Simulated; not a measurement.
# CsSc2P2O8, a composed functional: a self-consistent calculation at fixed positions

Program: an electronic-structure code (development build), plane waves with its own PAW datasets. The cell is a known structure type with other elements put in, then strained and with its atoms displaced. It was generated, and needn't be a real material.

## Input

Lengths are in Å, energies in eV and positions fractional. Keys for the starting density, mixing and convergence are left out.

```yaml
crystal:
  lattice:
    - [5.152591, -0.013344, -0.001938]
    - [-2.587852, 4.456432, 0.005871]
    - [-2.583236, 1.498944, 8.17669]
  atoms:
    - { symbol: Cs, position: [0.014323, 0.006027, 0.996632] }
    - { symbol: Sc, position: [0.206693, 0.878057, 0.530551] }
    - { symbol: Sc, position: [0.853635, 0.164636, 0.481927] }
    - { symbol: P, position: [0.609018, 0.469543, 0.72142] }
    - { symbol: P, position: [0.413735, 0.568178, 0.279431] }
    - { symbol: O, position: [0.671868, 0.383204, 0.915802] }
    - { symbol: O, position: [0.362402, 0.662443, 0.075546] }
    - { symbol: O, position: [0.549001, 0.137922, 0.676072] }
    - { symbol: O, position: [0.856369, 0.727948, 0.656238] }
    - { symbol: O, position: [0.246867, 0.476767, 0.655358] }
    - { symbol: O, position: [0.424233, 0.829116, 0.328191] }
    - { symbol: O, position: [0.139225, 0.222637, 0.34233] }
    - { symbol: O, position: [0.773816, 0.60187, 0.341606] }
kpoints:
  mp_grid: { grid: [4, 4, 3], shift: [0.5, 0.5, 0.5] }
magnetization:
  spin_polarized: false
scf:
  occupations: { method: fermi_dirac }
  lower_state_search: "off"
hamiltonian:
  pseudopotentials: { kind: paw }
  xc: { exchange: b88, correlation: pbe }
basis:
  ecutwfc: 420
```

## Result

- Free energy: -16051.7727 eV per cell, -1234.7517 eV per atom (its zero depends on the PAW datasets)
- Energy extrapolated to zero smearing: -16051.7159 eV per cell
- Valence electrons: 89
- k-points at the start of the run: 24
- Spin: not polarised

Electrons near each atom are the smooth valence density's integral over a sphere (radii in Å: Cs 1.40, Sc 1.40, P 1.39, O 0.95). The spheres may overlap, only waves up to 11 Å⁻¹ are summed, and the values aren't ionic charges.

| Atom | Electrons |
|---|---|
| Cs 1 | 6.73 |
| Sc 2 | 10.10 |
| Sc 3 | 9.68 |
| P 4 | 8.48 |
| P 5 | 8.07 |
| O 6 | 5.74 |
| O 7 | 5.67 |
| O 8 | 5.77 |
| O 9 | 6.07 |
| O 10 | 5.70 |
| O 11 | 5.92 |
| O 12 | 5.82 |
| O 13 | 5.72 |

Long-wave Fourier components of the smooth valence density, as its integral over the cell times exp(-iG·r), in electrons:

| h k l | d, Å | Re | Im |
|---|---|---|---|
| 0 0 1 | 8.174 | -21.1 | 1.15 |
| 1 -1 -1 | 4.398 | -7.16 | 1.93 |
| 1 0 0 | 4.378 | -0.46 | -1.69 |
| 0 1 0 | 4.377 | -0.24 | 3.16 |
| 1 -1 0 | 4.197 | 1.07 | -0.27 |
| 0 1 1 | 4.186 | -1.21 | -1.17 |
| 1 0 -1 | 4.182 | 0.53 | 2.21 |
| 0 0 2 | 4.087 | 6.67 | -0.56 |
| 1 -1 -2 | 3.614 | -6.49 | -2.27 |
| 1 0 1 | 3.602 | -12.0 | 1.03 |
| 0 1 -1 | 3.597 | -12.7 | 1.66 |
| 1 -1 1 | 3.300 | 15.8 | -2.68 |
| 0 1 2 | 3.299 | 19.5 | -2.38 |
| 1 0 -2 | 3.295 | 20.1 | -2.86 |

This state isn't known to be the ground state.
